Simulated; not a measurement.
# CsGdS2, PBE: a self-consistent calculation at fixed positions

Program: an electronic-structure code (development build), plane waves with its own PAW datasets. The cell matches entry 4004081 of the Crystallography Open Database, at 1.008 times its volume per atom.

## Input

Lengths are in Å, energies in eV and positions fractional. Keys for the starting density, mixing and convergence are left out.

```yaml
crystal:
  lattice:
    - [2.064405, 3.575649, 0.0]
    - [-2.064405, 3.575649, 0.0]
    - [-2.064405, 1.19188, 8.036117]
  atoms:
    - { symbol: Cs, position: [0.0, 0.0, 0.0] }
    - { symbol: Gd, position: [0.5, 0.0, 0.5] }
    - { symbol: S, position: [0.2336, 0.5328, 0.7008] }
    - { symbol: S, position: [0.7664, 0.4672, 0.2992] }
kpoints:
  mp_grid: { grid: [5, 5, 3], shift: [0.0, 0.0, 0.5] }
magnetization:
  spin_polarized: false
scf:
  occupations: { method: fermi_dirac }
  lower_state_search: "off"
hamiltonian:
  pseudopotentials: { kind: paw }
  xc: pbe
basis:
  ecutwfc: 420
```

## Result

- Free energy: -16806.8578 eV per cell, -4201.7144 eV per atom (its zero depends on the PAW datasets)
- Energy extrapolated to zero smearing: -16806.4320 eV per cell
- Valence electrons: 39
- k-points at the start of the run: 24
- Spin: not polarised

Electrons near each atom are the smooth valence density's integral over a sphere (radii in Å: Cs 1.40, Gd 1.40, S 1.32). The spheres may overlap, only waves up to 11 Å⁻¹ are summed, and the values aren't ionic charges.

| Atom | Electrons |
|---|---|
| Cs 1 | 6.72 |
| Gd 2 | 15.71 |
| S 3 | 5.31 |
| S 4 | 5.31 |

Long-wave Fourier components of the smooth valence density, as its integral over the cell times exp(-iG·r), in electrons:

| h k l | d, Å | Re | Im |
|---|---|---|---|
| 0 0 1 | 8.036 | -12.2 | 0.00 |
| 0 0 2 | 4.018 | 11.0 | 0.00 |
| 1 0 0 | 3.537 | -7.11 | 0.00 |
| 0 1 1 | 3.537 | -7.11 | 0.00 |
| 1 1 0 | 3.537 | -7.11 | 0.00 |
| 1 0 -1 | 3.428 | 8.98 | 0.00 |
| 0 1 0 | 3.428 | 8.98 | 0.00 |
| 1 1 1 | 3.428 | 8.98 | 0.00 |
| 1 0 1 | 3.075 | 19.0 | 0.00 |
| 0 1 2 | 3.075 | 19.0 | 0.00 |
| 1 1 -1 | 3.075 | 19.0 | 0.00 |
| 1 0 -2 | 2.872 | -4.96 | 0.00 |
| 0 1 -1 | 2.872 | -4.96 | 0.00 |
| 1 1 2 | 2.872 | -4.96 | 0.00 |

This state isn't known to be the ground state.
